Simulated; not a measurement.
# Pb3Tm, PBE: a self-consistent calculation at fixed positions

Program: an electronic-structure code (development build), plane waves with its own PAW datasets. The cell is a known structure type with other elements put in, then strained and with its atoms displaced. It was generated, and needn't be a real material.

## Input

Lengths are in Å, energies in eV and positions fractional. Keys for the starting density, mixing and convergence are left out.

```yaml
crystal:
  lattice:
    - [4.778176, 0.05385, 0.001487]
    - [0.05385, 4.545086, 0.084196]
    - [0.001487, 0.084196, 4.582769]
  atoms:
    - { symbol: Pb, position: [0.014927, 0.515787, 0.50054] }
    - { symbol: Pb, position: [0.517098, 0.054623, 0.468955] }
    - { symbol: Pb, position: [0.513732, 0.502631, 0.018415] }
    - { symbol: Tm, position: [0.005625, 0.017305, 0.959149] }
kpoints:
  mp_grid: { grid: [4, 4, 4], shift: [0.5, 0.0, 0.0] }
magnetization:
  spin_polarized: false
scf:
  occupations: { method: fermi_dirac }
  lower_state_search: "off"
hamiltonian:
  pseudopotentials: { kind: paw }
  xc: pbe
basis:
  ecutwfc: 420
```

## Result

- Free energy: -48631.1694 eV per cell, -12157.7923 eV per atom (its zero depends on the PAW datasets)
- Energy extrapolated to zero smearing: -48631.0041 eV per cell
- Valence electrons: 65
- k-points at the start of the run: 32
- Spin: not polarised

Electrons near each atom are the smooth valence density's integral over a sphere (radii in Å: Pb 1.40, Tm 1.40). The spheres may overlap, only waves up to 11 Å⁻¹ are summed, and the values aren't ionic charges.

| Atom | Electrons |
|---|---|
| Pb 1 | 12.16 |
| Pb 2 | 12.18 |
| Pb 3 | 12.18 |
| Tm 4 | 20.96 |

Long-wave Fourier components of the smooth valence density, as its integral over the cell times exp(-iG·r), in electrons:

| h k l | d, Å | Re | Im |
|---|---|---|---|
| 1 0 0 | 4.777 | 8.72 | 0.38 |
| 0 0 1 | 4.580 | 8.14 | 1.68 |
| 0 1 0 | 4.542 | 7.98 | -4.34 |
| 1 1 0 | 3.330 | 9.15 | 1.95 |
| 1 0 -1 | 3.306 | 7.32 | -6.73 |
| 1 0 1 | 3.306 | 8.13 | 6.84 |
| 0 1 1 | 3.286 | 8.28 | 3.90 |
| 1 -1 0 | 3.254 | 8.49 | -1.28 |
| 0 1 -1 | 3.167 | 8.32 | -3.30 |
| 1 1 1 | 2.729 | 34.5 | -2.79 |
| 1 -1 -1 | 2.687 | 34.3 | -2.06 |
| 1 1 -1 | 2.660 | 31.6 | -10.8 |
| 1 -1 1 | 2.620 | 32.1 | 6.21 |
| 2 0 0 | 2.389 | 30.2 | -4.18 |

This state isn't known to be the ground state.
